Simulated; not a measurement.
# Sr8H8Br8, r2SCAN: a self-consistent calculation at fixed positions

Program: an electronic-structure code (development build), plane waves with its own PAW datasets. The cell is disordered. It was generated, and needn't be a real material.

## Input

Lengths are in Å, energies in eV and positions fractional. Keys for the starting density, mixing and convergence are left out.

```yaml
crystal:
  lattice:
    - [8.47289, -0.651919, -1.007653]
    - [-1.31099, 7.928008, 0.759437]
    - [-1.126913, -0.953538, 8.693993]
  atoms:
    - { symbol: Sr, position: [0.063288, 0.042113, 0.793456] }
    - { symbol: Sr, position: [0.59423, 0.798298, 0.201967] }
    - { symbol: Sr, position: [0.808347, 0.172181, 0.028545] }
    - { symbol: Sr, position: [0.441624, 0.092241, 0.649547] }
    - { symbol: Sr, position: [0.250775, 0.731976, 0.386535] }
    - { symbol: Sr, position: [0.247281, 0.16103, 0.221666] }
    - { symbol: Sr, position: [0.004715, 0.353388, 0.50423] }
    - { symbol: Sr, position: [0.390836, 0.657035, 0.795539] }
    - { symbol: H, position: [0.823078, 0.091462, 0.317793] }
    - { symbol: H, position: [0.176525, 0.840617, 0.63937] }
    - { symbol: H, position: [0.295171, 0.576663, 0.152233] }
    - { symbol: H, position: [0.750511, 0.426429, 0.611701] }
    - { symbol: H, position: [0.012298, 0.424265, 0.214205] }
    - { symbol: H, position: [0.828967, 0.586793, 0.266519] }
    - { symbol: H, position: [0.032826, 0.67488, 0.132135] }
    - { symbol: H, position: [0.852953, 0.76617, 0.102555] }
    - { symbol: Br, position: [0.642013, 0.431419, 0.815793] }
    - { symbol: Br, position: [0.963264, 0.910995, 0.393215] }
    - { symbol: Br, position: [0.626237, 0.178707, 0.36997] }
    - { symbol: Br, position: [0.534133, 0.48591, 0.472914] }
    - { symbol: Br, position: [0.934506, 0.628924, 0.895644] }
    - { symbol: Br, position: [0.137502, 0.414886, 0.962356] }
    - { symbol: Br, position: [0.231869, 0.816291, 0.033928] }
    - { symbol: Br, position: [0.703122, 0.904543, 0.567115] }
kpoints:
  mp_grid: { grid: [3, 3, 2], shift: [0.0, 0.0, 0.0] }
magnetization:
  spin_polarized: false
scf:
  occupations: { method: methfessel_paxton, width: 0.0335 }
  lower_state_search: "off"
hamiltonian:
  pseudopotentials: { kind: paw }
  xc: r2scan
basis:
  ecutwfc: 500
```

## Result

- Free energy: -50915.4578 eV per cell, -2121.4774 eV per atom (its zero depends on the PAW datasets)
- Energy extrapolated to zero smearing: -50915.4582 eV per cell
- Valence electrons: 144
- k-points at the start of the run: 10
- Spin: not polarised

Electrons near each atom are the smooth valence density's integral over a sphere (radii in Å: Sr 1.40, H 0.66, Br 1.40). The spheres may overlap, only waves up to 11 Å⁻¹ are summed, and the values aren't ionic charges.

| Atom | Electrons |
|---|---|
| Sr 1 | 8.00 |
| Sr 2 | 8.01 |
| Sr 3 | 7.97 |
| Sr 4 | 8.03 |
| Sr 5 | 8.05 |
| Sr 6 | 7.96 |
| Sr 7 | 7.98 |
| Sr 8 | 7.98 |
| H 9 | 0.62 |
| H 10 | 0.61 |
| H 11 | 0.62 |
| H 12 | 0.54 |
| H 13 | 0.58 |
| H 14 | 0.52 |
| H 15 | 0.52 |
| H 16 | 0.51 |
| Br 17 | 6.19 |
| Br 18 | 6.11 |
| Br 19 | 6.17 |
| Br 20 | 6.07 |
| Br 21 | 6.25 |
| Br 22 | 6.17 |
| Br 23 | 6.21 |
| Br 24 | 6.16 |

Long-wave Fourier components of the smooth valence density, as the integral over the cell of the density times exp(-iG·r), in electrons:

| h k l | d, Å | Re | Im |
|---|---|---|---|
| 0 0 1 | 8.560 | -4.09 | -1.08 |
| 1 0 0 | 8.050 | 1.83 | -5.30 |
| 0 1 0 | 7.811 | 7.10 | 2.68 |
| 1 0 -1 | 6.725 | 11.0 | -3.35 |
| 1 -1 0 | 6.481 | -7.25 | 7.54 |
| 0 1 -1 | 5.930 | -7.87 | 9.94 |
| 0 1 1 | 5.622 | -2.37 | -3.46 |
| 1 -1 -1 | 5.582 | -8.00 | 0.43 |
| 1 0 1 | 5.268 | 9.84 | -4.74 |
| 1 1 0 | 5.010 | 9.93 | -5.12 |
| 1 -1 1 | 4.833 | 4.41 | 3.70 |
| 1 1 -1 | 4.718 | -2.27 | -10.6 |
| 0 0 2 | 4.280 | 0.94 | 9.92 |
| 1 0 -2 | 4.223 | 11.8 | -2.03 |

This state isn't known to be the ground state.
